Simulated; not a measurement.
# Zn2CuAu, r2SCAN: a self-consistent calculation at fixed positions

Program: an electronic-structure code (development build), plane waves with its own PAW datasets. The cell is a known structure type with other elements put in, then strained and with its atoms displaced. It was generated, and needn't be a real material.

## Input

Lengths are in Å, energies in eV and positions fractional. Keys for the starting density, mixing and convergence are left out.

```yaml
crystal:
  lattice:
    - [0.028971, 2.993431, 2.996555]
    - [2.921992, -0.084747, 3.110273]
    - [2.74524, 2.930397, 0.092005]
  atoms:
    - { symbol: Zn, position: [0.251662, 0.235543, 0.262848] }
    - { symbol: Zn, position: [0.749405, 0.732021, 0.766816] }
    - { symbol: Cu, position: [0.998961, 0.996571, 0.002825] }
    - { symbol: Au, position: [0.495622, 0.497063, 0.507427] }
kpoints:
  mp_grid: { grid: [5, 5, 6], shift: [0.5, 0.0, 0.0] }
magnetization:
  spin_polarized: false
scf:
  occupations: { method: fermi_dirac }
  lower_state_search: "off"
hamiltonian:
  pseudopotentials: { kind: paw }
  xc: r2scan
basis:
  ecutwfc: 500
```

## Result

- Free energy: -26446.2632 eV per cell, -6611.5658 eV per atom (its zero depends on the PAW datasets)
- Energy extrapolated to zero smearing: -26446.2485 eV per cell
- Valence electrons: 62
- k-points at the start of the run: 76
- Spin: not polarised

Electrons near each atom are the smooth valence density's integral over a sphere (radii in Å: Zn 1.40, Cu 1.40, Au 1.40). The spheres may overlap, only waves up to 11 Å⁻¹ are summed, and the values aren't ionic charges.

| Atom | Electrons |
|---|---|
| Zn 1 | 11.77 |
| Zn 2 | 11.80 |
| Cu 3 | 18.85 |
| Au 4 | 18.30 |

Long-wave Fourier components of the smooth valence density, as the integral over the cell of the density times exp(-iG·r), in electrons:

| h k l | d, Å | Re | Im |
|---|---|---|---|
| 0 1 0 | 3.542 | 2.08 | 0.07 |
| 1 1 1 | 3.406 | 2.52 | 0.17 |
| 1 0 0 | 3.360 | 2.34 | -0.25 |
| 0 0 1 | 3.261 | 2.80 | 0.30 |
| 1 1 0 | 3.002 | 9.49 | -0.72 |
| 1 0 1 | 3.001 | 9.49 | 1.26 |
| 0 1 1 | 2.811 | 8.90 | -0.40 |
| 1 2 1 | 2.128 | 33.0 | 1.95 |
| 0 1 -1 | 2.127 | 32.8 | 3.57 |
| 2 1 1 | 2.118 | 32.9 | 0.43 |
| 1 -1 0 | 2.105 | 32.7 | -1.50 |
| 1 1 2 | 2.002 | 31.1 | -1.53 |
| 1 0 -1 | 1.984 | 30.8 | 1.92 |
| 1 2 0 | 1.848 | 4.95 | 0.21 |

This state isn't known to be the ground state.
